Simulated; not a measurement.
# Cd2Lu2F12, PBE: a self-consistent calculation at fixed positions

Program: an electronic-structure code (development build), plane waves with its own PAW datasets. The cell is a known structure type with other elements put in, then strained and with its atoms displaced. It was generated, and needn't be a real material.

## Input

Lengths are in Å, energies in eV and positions fractional. Keys for the starting density, mixing and convergence are left out.

```yaml
crystal:
  lattice:
    - [5.018474, 0.01425, 0.03883]
    - [0.01425, 5.074418, -0.018641]
    - [0.057593, -0.027649, 7.55793]
  atoms:
    - { symbol: Cd, position: [0.998726, 0.010511, 0.500021] }
    - { symbol: Cd, position: [0.005231, 0.99998, 0.991278] }
    - { symbol: Lu, position: [0.512366, 0.496939, 0.739998] }
    - { symbol: Lu, position: [0.49143, 0.473698, 0.236504] }
    - { symbol: F, position: [0.203379, 0.271363, 0.316541] }
    - { symbol: F, position: [0.737792, 0.198674, 0.818584] }
    - { symbol: F, position: [0.801091, 0.725991, 0.32433] }
    - { symbol: F, position: [0.260764, 0.802894, 0.826968] }
    - { symbol: F, position: [0.787791, 0.746667, 0.678375] }
    - { symbol: F, position: [0.280509, 0.791443, 0.178073] }
    - { symbol: F, position: [0.191628, 0.261782, 0.658384] }
    - { symbol: F, position: [0.753658, 0.202276, 0.187927] }
    - { symbol: F, position: [0.332086, 0.692395, 0.509184] }
    - { symbol: F, position: [0.301553, 0.338332, 0.005533] }
    - { symbol: F, position: [0.627474, 0.2923, 0.490038] }
    - { symbol: F, position: [0.700145, 0.650466, 0.991465] }
kpoints:
  mp_grid: { grid: [4, 4, 3], shift: [0.5, 0.0, 0.5] }
magnetization:
  spin_polarized: false
scf:
  occupations: { method: fermi_dirac }
  lower_state_search: "off"
hamiltonian:
  pseudopotentials: { kind: paw }
  xc: pbe
basis:
  ecutwfc: 420
```

## Result

- Free energy: -55682.4775 eV per cell, -3480.1548 eV per atom (its zero depends on the PAW datasets)
- Energy extrapolated to zero smearing: -55682.2535 eV per cell
- Valence electrons: 174
- k-points at the start of the run: 24
- Spin: not polarised

Electrons near each atom are the smooth valence density's integral over a sphere (radii in Å: Cd 1.40, Lu 1.40, F 0.96). The spheres may overlap, only waves up to 11 Å⁻¹ are summed, and the values aren't ionic charges.

| Atom | Electrons |
|---|---|
| Cd 1 | 18.71 |
| Cd 2 | 18.69 |
| Lu 3 | 23.46 |
| Lu 4 | 23.77 |
| F 5 | 6.80 |
| F 6 | 6.76 |
| F 7 | 6.67 |
| F 8 | 6.74 |
| F 9 | 6.76 |
| F 10 | 6.72 |
| F 11 | 6.74 |
| F 12 | 6.76 |
| F 13 | 6.68 |
| F 14 | 6.74 |
| F 15 | 6.73 |
| F 16 | 6.70 |

Long-wave Fourier components of the smooth valence density, as its integral over the cell times exp(-iG·r), in electrons:

| h k l | d, Å | Re | Im |
|---|---|---|---|
| 0 0 1 | 7.557 | -0.43 | 0.47 |
| 0 1 0 | 5.074 | -14.3 | -5.38 |
| 1 0 0 | 5.018 | -14.6 | -0.57 |
| 0 1 -1 | 4.227 | 5.27 | -0.26 |
| 1 0 1 | 4.210 | -4.47 | 0.68 |
| 0 1 1 | 4.198 | -3.77 | 3.80 |
| 1 0 -1 | 4.151 | 1.84 | -1.03 |
| 0 0 2 | 3.779 | -12.9 | -4.04 |
| 1 1 0 | 3.578 | 69.0 | 2.04 |
| 1 -1 0 | 3.558 | 69.8 | -2.15 |
| 1 1 1 | 3.241 | 6.96 | -0.16 |
| 1 -1 1 | 3.239 | -1.23 | -0.44 |
| 1 1 -1 | 3.227 | -3.12 | -3.11 |
| 1 -1 -1 | 3.199 | -0.94 | -2.66 |

This state isn't known to be the ground state.
